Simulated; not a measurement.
# Re2Cl8, r2SCAN: a self-consistent calculation at fixed positions

Program: an electronic-structure code (development build), plane waves with its own PAW datasets. The cell is a known structure type with other elements put in, then strained and with its atoms displaced. It was generated, and needn't be a real material.

## Input

Lengths are in Å, energies in eV and positions fractional. Keys for the starting density, mixing and convergence are left out.

```yaml
crystal:
  lattice:
    - [-3.994625, 4.098707, 3.567258]
    - [4.096797, -3.995222, 3.565802]
    - [3.973456, 3.974053, -3.452424]
  atoms:
    - { symbol: Re, position: [0.041071, 0.05274, 0.059925] }
    - { symbol: Re, position: [0.783218, 0.28117, 0.56258] }
    - { symbol: Cl, position: [0.225979, 0.962162, 0.333399] }
    - { symbol: Cl, position: [0.645443, 0.860172, 0.2078] }
    - { symbol: Cl, position: [0.604213, 0.902521, 0.725682] }
    - { symbol: Cl, position: [0.63171, 0.462195, 0.765826] }
    - { symbol: Cl, position: [0.442086, 0.264786, 0.125931] }
    - { symbol: Cl, position: [0.063562, 0.785851, 0.734754] }
    - { symbol: Cl, position: [0.082623, 0.320316, 0.790992] }
    - { symbol: Cl, position: [0.057959, 0.352947, 0.312874] }
kpoints:
  mp_grid: { grid: [4, 4, 3], shift: [0.0, 0.0, 0.0] }
magnetization:
  spin_polarized: false
scf:
  occupations: { method: fermi_dirac }
  lower_state_search: "off"
hamiltonian:
  pseudopotentials: { kind: paw }
  xc: r2scan
basis:
  ecutwfc: 500
```

## Result

- Free energy: -30431.4979 eV per cell, -3043.1498 eV per atom (its zero depends on the PAW datasets)
- Energy extrapolated to zero smearing: -30431.3353 eV per cell
- Valence electrons: 86
- k-points at the start of the run: 26
- Spin: not polarised

Electrons near each atom are the smooth valence density's integral over a sphere (radii in Å: Re 1.40, Cl 1.28). The spheres may overlap, only waves up to 11 Å⁻¹ are summed, and the values aren't ionic charges.

| Atom | Electrons |
|---|---|
| Re 1 | 13.57 |
| Re 2 | 13.54 |
| Cl 3 | 6.25 |
| Cl 4 | 6.12 |
| Cl 5 | 6.12 |
| Cl 6 | 6.23 |
| Cl 7 | 6.28 |
| Cl 8 | 6.20 |
| Cl 9 | 6.51 |
| Cl 10 | 6.34 |

Long-wave Fourier components of the smooth valence density, as its integral over the cell times exp(-iG·r), in electrons:

| h k l | d, Å | Re | Im |
|---|---|---|---|
| 1 -1 0 | 5.722 | 2.21 | 1.79 |
| 0 0 1 | 5.689 | 1.17 | 2.91 |
| 1 0 0 | 5.421 | 13.2 | 6.21 |
| 0 1 0 | 5.419 | 12.3 | -17.6 |
| 1 0 -1 | 5.268 | 14.4 | -10.7 |
| 0 1 -1 | 5.268 | 11.9 | 14.5 |
| 1 -1 1 | 4.035 | 23.5 | -8.54 |
| 1 -1 -1 | 4.034 | 20.3 | 8.32 |
| 1 1 -1 | 3.564 | -0.34 | -2.67 |
| 1 0 1 | 3.265 | -6.66 | -8.54 |
| 0 1 1 | 3.264 | 6.15 | -5.96 |
| 2 -1 0 | 3.243 | -3.26 | -5.69 |
| 1 -2 0 | 3.242 | 5.49 | -2.31 |
| 2 -1 -1 | 3.209 | 3.46 | 3.98 |

This state isn't known to be the ground state.
